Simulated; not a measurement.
# Pt4Sn6, r2SCAN with spin-orbit coupling: a self-consistent calculation at fixed positions

Program: an electronic-structure code (development build), plane waves with its own PAW datasets. The cell is a known structure type with other elements put in, at an estimated volume. It was generated, and needn't be a real material.

## Input

Lengths are in Å, energies in eV and positions fractional. Keys for the starting density, mixing and convergence are left out.

```yaml
crystal:
  lattice:
    - [6.30068, 0.0, 0.0]
    - [3.15034, -7.758445, 0.0]
    - [1.584649, 0.0, -4.766401]
  atoms:
    - { symbol: Pt, position: [0.1086, 0.7828, 0.0] }
    - { symbol: Pt, position: [0.8914, 0.2172, 0.0] }
    - { symbol: Pt, position: [0.5, 0.5, 0.5] }
    - { symbol: Pt, position: [0.0, 0.5, 0.5] }
    - { symbol: Sn, position: [0.6848, 0.0, 0.526] }
    - { symbol: Sn, position: [0.3152, 0.0, 0.474] }
    - { symbol: Sn, position: [0.5526, 0.2422, 0.8188] }
    - { symbol: Sn, position: [0.2052, 0.2422, 0.1812] }
    - { symbol: Sn, position: [0.4474, 0.7578, 0.1812] }
    - { symbol: Sn, position: [0.7948, 0.7578, 0.8188] }
kpoints:
  mp_grid: { grid: [3, 3, 4], shift: [0.0, 0.5, 0.0] }
magnetization:
  noncollinear: true
  spin_orbit: true
scf:
  occupations: { method: fermi_dirac, width: 0.0273 }
hamiltonian:
  pseudopotentials: { kind: paw_fr }
  xc: r2scan
basis:
  ecutwfc: 500
```

## Result

- Free energy: -86205.6654 eV per cell, -8620.5665 eV per atom (its zero depends on the PAW datasets)
- Energy extrapolated to zero smearing: -86205.6590 eV per cell
- Valence electrons: 156
- k-points at the start of the run: 36 (the crystal's symmetry wasn't imposed)
- Spin: spinor wavefunctions, with every site's spin moment under 0.01 μB

Electrons near each atom are the smooth valence density's integral over a sphere (radii in Å: Pt 1.40, Sn 1.40). The spheres may overlap, only waves up to 11 Å⁻¹ are summed, and the values aren't ionic charges.

| Atom | Electrons |
|---|---|
| Pt 1 | 16.91 |
| Pt 2 | 16.91 |
| Pt 3 | 16.87 |
| Pt 4 | 16.87 |
| Sn 5 | 12.82 |
| Sn 6 | 12.82 |
| Sn 7 | 12.86 |
| Sn 8 | 12.86 |
| Sn 9 | 12.86 |
| Sn 10 | 12.86 |

Long-wave Fourier components of the smooth valence density, as its integral over the cell times exp(-iG·r), in electrons:

| h k l | d, Å | Re | Im |
|---|---|---|---|
| 0 1 0 | 7.758 | 1.29 | 0.00 |
| 1 0 0 | 5.579 | -0.80 | 0.00 |
| 1 1 0 | 5.579 | -0.80 | 0.00 |
| 0 0 1 | 4.766 | -3.25 | 0.00 |
| 1 0 1 | 4.303 | -3.34 | 0.00 |
| 1 1 1 | 4.303 | -3.34 | 0.00 |
| 0 1 1 | 4.061 | 13.5 | 0.00 |
| 0 1 -1 | 4.061 | 13.5 | 0.00 |
| 1 2 0 | 3.912 | -8.12 | 0.00 |
| 1 -1 0 | 3.912 | -8.12 | 0.00 |
| 0 2 0 | 3.879 | -17.2 | 0.00 |
| 1 2 1 | 3.386 | 16.7 | 0.00 |
| 1 -1 1 | 3.386 | 16.7 | 0.00 |
| 1 0 -1 | 3.190 | 42.4 | 0.00 |

This state isn't known to be the ground state.
